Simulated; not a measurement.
# PdRb2Cl6, PBE: a self-consistent calculation at fixed positions

Program: an electronic-structure code (development build), plane waves with its own PAW datasets. The cell is disordered. It was generated, and needn't be a real material.

## Input

Lengths are in Å, energies in eV and positions fractional. Keys for the starting density, mixing and convergence are left out.

```yaml
crystal:
  lattice:
    - [6.524255, -0.94656, 1.258939]
    - [-0.135558, 5.564914, -0.445964]
    - [-0.003488, 0.859877, 7.407812]
  atoms:
    - { symbol: Pd, position: [0.150293, 0.626419, 0.195138] }
    - { symbol: Rb, position: [0.267687, 0.603415, 0.704865] }
    - { symbol: Rb, position: [0.471246, 0.18982, 0.281479] }
    - { symbol: Cl, position: [0.015366, 0.050043, 0.616253] }
    - { symbol: Cl, position: [0.167694, 0.069951, 0.964162] }
    - { symbol: Cl, position: [0.859795, 0.401023, 0.501625] }
    - { symbol: Cl, position: [0.64814, 0.243556, 0.82606] }
    - { symbol: Cl, position: [0.741033, 0.808099, 0.45171] }
    - { symbol: Cl, position: [0.722757, 0.721495, 0.854279] }
kpoints:
  mp_grid: { grid: [3, 4, 3], shift: [0.5, 0.5, 0.5] }
magnetization:
  spin_polarized: false
scf:
  occupations: { method: fermi_dirac }
  lower_state_search: "off"
hamiltonian:
  pseudopotentials: { kind: paw }
  xc: pbe
basis:
  ecutwfc: 420
```

## Result

- Free energy: -19986.6991 eV per cell, -2220.7443 eV per atom (its zero depends on the PAW datasets)
- Energy extrapolated to zero smearing: -19986.5271 eV per cell
- Valence electrons: 78
- k-points at the start of the run: 18
- Spin: not polarised

Electrons near each atom are the smooth valence density's integral over a sphere (radii in Å: Pd 1.40, Rb 1.40, Cl 1.28). The spheres may overlap, only waves up to 11 Å⁻¹ are summed, and the values aren't ionic charges.

| Atom | Electrons |
|---|---|
| Pd 1 | 16.84 |
| Rb 2 | 7.45 |
| Rb 3 | 7.44 |
| Cl 4 | 6.07 |
| Cl 5 | 6.09 |
| Cl 6 | 6.03 |
| Cl 7 | 6.04 |
| Cl 8 | 6.09 |
| Cl 9 | 6.02 |

Long-wave Fourier components of the smooth valence density, as the integral over the cell of the density times exp(-iG·r), in electrons:

| h k l | d, Å | Re | Im |
|---|---|---|---|
| 0 0 1 | 7.332 | -1.89 | -1.42 |
| 1 0 0 | 6.497 | 9.47 | -5.97 |
| 0 1 0 | 5.481 | -6.44 | 6.70 |
| 1 0 1 | 5.362 | -14.1 | -12.9 |
| 1 -1 0 | 4.641 | -8.75 | -2.65 |
| 0 1 1 | 4.541 | 4.79 | 7.63 |
| 1 0 -1 | 4.481 | 9.22 | -7.61 |
| 0 1 -1 | 4.254 | -4.09 | -4.23 |
| 1 -1 1 | 4.053 | -6.80 | 9.22 |
| 1 1 0 | 3.848 | 2.15 | 13.6 |
| 1 -1 -1 | 3.803 | 3.06 | -18.5 |
| 0 0 2 | 3.666 | -10.6 | -1.38 |
| 1 1 1 | 3.646 | 15.4 | 10.6 |
| 1 0 2 | 3.470 | -11.3 | 0.78 |

This state isn't known to be the ground state.
